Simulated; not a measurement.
# F16C4O, r2SCAN: a self-consistent calculation at fixed positions

Program: an electronic-structure code (development build), plane waves with its own PAW datasets. The cell is a crystal's, with a point defect. It was generated, and needn't be a real material.

## Input

Lengths are in Å, energies in eV and positions fractional. Keys for the starting density, mixing and convergence are left out.

```yaml
crystal:
  lattice:
    - [4.235403, 6.514926, -0.003112]
    - [4.238068, -2.173376, 0.002335]
    - [0.073212, 2.176662, -7.341955]
  atoms:
    - { symbol: F, position: [0.136703, 0.691165, 0.59529] }
    - { symbol: F, position: [0.61736, 0.1879, 0.604257] }
    - { symbol: F, position: [0.020247, 0.655252, 0.896331] }
    - { symbol: F, position: [0.523372, 0.156871, 0.903355] }
    - { symbol: F, position: [0.388239, 0.812152, 0.384256] }
    - { symbol: F, position: [0.879643, 0.307581, 0.398351] }
    - { symbol: F, position: [0.477365, 0.81786, 0.112552] }
    - { symbol: F, position: [0.969623, 0.324863, 0.11071] }
    - { symbol: C, position: [0.158211, 0.581172, 0.743955] }
    - { symbol: C, position: [0.647546, 0.080512, 0.75829] }
    - { symbol: C, position: [0.338008, 0.909026, 0.244429] }
    - { symbol: C, position: [0.831993, 0.402591, 0.250011] }
    - { symbol: F, position: [0.199022, 0.327868, 0.726054] }
    - { symbol: F, position: [0.706602, 0.803341, 0.715454] }
    - { symbol: F, position: [0.301463, 0.726228, 0.788066] }
    - { symbol: F, position: [0.812959, 0.190861, 0.784973] }
    - { symbol: F, position: [0.309413, 0.187042, 0.283503] }
    - { symbol: F, position: [0.806931, 0.702545, 0.264798] }
    - { symbol: F, position: [0.207671, 0.790317, 0.200337] }
    - { symbol: F, position: [0.69161, 0.309372, 0.21111] }
    - { symbol: O, position: [0.254982, 0.207184, 0.02264] }
kpoints:
  mp_grid: { grid: [3, 4, 3], shift: [0.0, 0.0, 0.5] }
magnetization:
  spin_polarized: false
scf:
  occupations: { method: fermi_dirac }
  lower_state_search: "off"
hamiltonian:
  pseudopotentials: { kind: paw }
  xc: r2scan
basis:
  ecutwfc: 500
```

## Result

- Free energy: -14514.0695 eV per cell, -691.1462 eV per atom (its zero depends on the PAW datasets)
- Energy extrapolated to zero smearing: -14513.9124 eV per cell
- Valence electrons: 134
- k-points at the start of the run: 19
- Spin: not polarised

Electrons near each atom are the smooth valence density's integral over a sphere (radii in Å: F 0.96, C 1.06, O 0.95). The spheres may overlap, only waves up to 11 Å⁻¹ are summed, and the values aren't ionic charges.

| Atom | Electrons |
|---|---|
| F 1 | 6.87 |
| F 2 | 6.81 |
| F 3 | 6.87 |
| F 4 | 6.94 |
| F 5 | 6.91 |
| F 6 | 6.82 |
| F 7 | 6.98 |
| F 8 | 6.93 |
| C 9 | 6.35 |
| C 10 | 5.82 |
| C 11 | 6.67 |
| C 12 | 6.00 |
| F 13 | 7.05 |
| F 14 | 6.88 |
| F 15 | 6.79 |
| F 16 | 6.75 |
| F 17 | 6.92 |
| F 18 | 6.81 |
| F 19 | 6.92 |
| F 20 | 6.91 |
| O 21 | 5.15 |

Long-wave Fourier components of the smooth valence density, as the integral over the cell of the density times exp(-iG·r), in electrons:

| h k l | d, Å | Re | Im |
|---|---|---|---|
| 1 0 0 | 7.465 | -1.26 | -5.85 |
| 0 0 1 | 7.341 | 7.88 | -2.02 |
| 1 0 1 | 6.083 | -0.17 | -3.46 |
| 0 1 0 | 4.683 | 1.75 | -3.56 |
| 1 0 -1 | 4.663 | 0.46 | -6.61 |
| 0 1 -1 | 4.252 | 1.65 | -4.16 |
| 1 1 0 | 4.237 | -4.47 | -1.87 |
| 2 0 1 | 3.743 | 37.6 | 0.21 |
| 1 -1 0 | 3.742 | -41.1 | 0.13 |
| 1 -1 1 | 3.736 | -13.0 | -2.98 |
| 2 0 0 | 3.732 | -22.1 | 2.96 |
| 0 1 1 | 3.701 | 0.77 | -3.48 |
| 1 0 2 | 3.695 | -0.03 | -4.42 |
| 1 1 1 | 3.685 | -44.3 | -2.25 |

This state isn't known to be the ground state.
